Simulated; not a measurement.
# Al16N15, r2SCAN: a self-consistent calculation at fixed positions

Program: an electronic-structure code (development build), plane waves with its own PAW datasets. The cell is a crystal's, with a point defect. It was generated, and needn't be a real material.

## Input

Lengths are in Å, energies in eV and positions fractional. Keys for the starting density, mixing and convergence are left out.

```yaml
crystal:
  lattice:
    - [6.26420757, 0.0, 0.0]
    - [-3.13210378, 5.42496289, 0.0]
    - [0.0, 0.0, 10.11669522]
  atoms:
    - { symbol: Al, position: [0.166666667, 0.833333333, 0.0] }
    - { symbol: Al, position: [0.166666667, 0.833333333, 0.5] }
    - { symbol: Al, position: [0.16537393, 0.332686965, 0.999765368], spin: 0.25 }
    - { symbol: Al, position: [0.166666667, 0.333333333, 0.5] }
    - { symbol: Al, position: [0.667313035, 0.83462607, 0.999765368], spin: 0.25 }
    - { symbol: Al, position: [0.666666667, 0.833333333, 0.5] }
    - { symbol: Al, position: [0.667313035, 0.332686965, 0.999765368], spin: 0.25 }
    - { symbol: Al, position: [0.666666667, 0.333333333, 0.5] }
    - { symbol: Al, position: [0.333333333, 0.666666667, 0.25] }
    - { symbol: Al, position: [0.333333333, 0.666666667, 0.75] }
    - { symbol: Al, position: [0.333333333, 0.166666667, 0.25] }
    - { symbol: Al, position: [0.333333333, 0.166666667, 0.75] }
    - { symbol: Al, position: [0.833333333, 0.666666667, 0.25] }
    - { symbol: Al, position: [0.833333333, 0.666666667, 0.75] }
    - { symbol: Al, position: [0.833333333, 0.166666667, 0.25] }
    - { symbol: Al, position: [0.833333333, 0.166666667, 0.750731847], spin: 0.25 }
    - { symbol: "N", position: [0.166666667, 0.833333333, 0.1895] }
    - { symbol: "N", position: [0.166666667, 0.833333333, 0.6895] }
    - { symbol: "N", position: [0.166666667, 0.333333333, 0.1895] }
    - { symbol: "N", position: [0.166666667, 0.333333333, 0.6895] }
    - { symbol: "N", position: [0.666666667, 0.833333333, 0.1895] }
    - { symbol: "N", position: [0.666666667, 0.833333333, 0.6895] }
    - { symbol: "N", position: [0.666666667, 0.333333333, 0.1895] }
    - { symbol: "N", position: [0.666666667, 0.333333333, 0.6895] }
    - { symbol: "N", position: [0.333333333, 0.666666667, 0.4395] }
    - { symbol: "N", position: [0.333333333, 0.666666667, 0.9395] }
    - { symbol: "N", position: [0.333333333, 0.166666667, 0.4395] }
    - { symbol: "N", position: [0.333333333, 0.166666667, 0.9395] }
    - { symbol: "N", position: [0.833333333, 0.666666667, 0.4395] }
    - { symbol: "N", position: [0.833333333, 0.666666667, 0.9395] }
    - { symbol: "N", position: [0.833333333, 0.166666667, 0.4395] }
kpoints:
  mp_grid: { grid: [4, 4, 2], shift: [0.0, 0.0, 0.5] }
magnetization:
  spin_polarized: true
scf:
  occupations: { method: fermi_dirac }
hamiltonian:
  pseudopotentials: { kind: paw }
  xc: r2scan
basis:
  ecutwfc: 500
total_charge: 2
```

## Result

- Free energy: -14480.5346 eV per cell, -467.1140 eV per atom (its zero depends on the PAW datasets)
- Energy extrapolated to zero smearing: -14480.4144 eV per cell
- Valence electrons: 121
- k-points at the start of the run: 5
- Spin: collinear, with every site's spin moment under 0.01 μB

Electrons near each atom are the smooth valence density's integral over a sphere (radii in Å: Al 1.40, N 1.02). The spheres may overlap, only waves up to 11 Å⁻¹ are summed, and the values aren't ionic charges.

| Atom | Electrons |
|---|---|
| Al 1 | 3.24 |
| Al 2 | 3.22 |
| Al 3 | 2.79 |
| Al 4 | 3.22 |
| Al 5 | 2.79 |
| Al 6 | 3.22 |
| Al 7 | 2.79 |
| Al 8 | 3.22 |
| Al 9 | 3.22 |
| Al 10 | 3.24 |
| Al 11 | 3.22 |
| Al 12 | 3.24 |
| Al 13 | 3.22 |
| Al 14 | 3.24 |
| Al 15 | 3.24 |
| Al 16 | 2.82 |
| N 17 | 5.14 |
| N 18 | 5.14 |
| N 19 | 5.13 |
| N 20 | 5.13 |
| N 21 | 5.13 |
| N 22 | 5.13 |
| N 23 | 5.13 |
| N 24 | 5.13 |
| N 25 | 5.13 |
| N 26 | 5.13 |
| N 27 | 5.13 |
| N 28 | 5.13 |
| N 29 | 5.13 |
| N 30 | 5.13 |
| N 31 | 5.14 |

Long-wave Fourier components of the smooth valence density, as its integral over the cell times exp(-iG·r), in electrons:

| h k l | d, Å | Re | Im |
|---|---|---|---|
| 0 0 1 | 10.117 | -4.64 | -1.85 |
| 1 0 0 | 5.425 | -2.27 | -4.07 |
| 0 1 0 | 5.425 | -2.27 | 4.07 |
| 1 -1 0 | 5.425 | 2.27 | -4.07 |
| 0 0 2 | 5.058 | -3.40 | -3.19 |
| 0 1 1 | 4.781 | -3.57 | 2.79 |
| 0 1 -1 | 4.781 | -0.62 | 4.50 |
| 1 0 1 | 4.781 | -0.62 | -4.50 |
| 1 0 -1 | 4.781 | -3.57 | -2.79 |
| 1 -1 1 | 4.781 | 3.57 | -2.79 |
| 1 -1 -1 | 4.781 | 0.62 | -4.50 |
| 0 1 2 | 3.700 | -3.92 | 1.11 |
| 0 1 -2 | 3.700 | 0.93 | 3.99 |
| 1 0 2 | 3.700 | 0.93 | -3.99 |

This state isn't known to be the ground state.
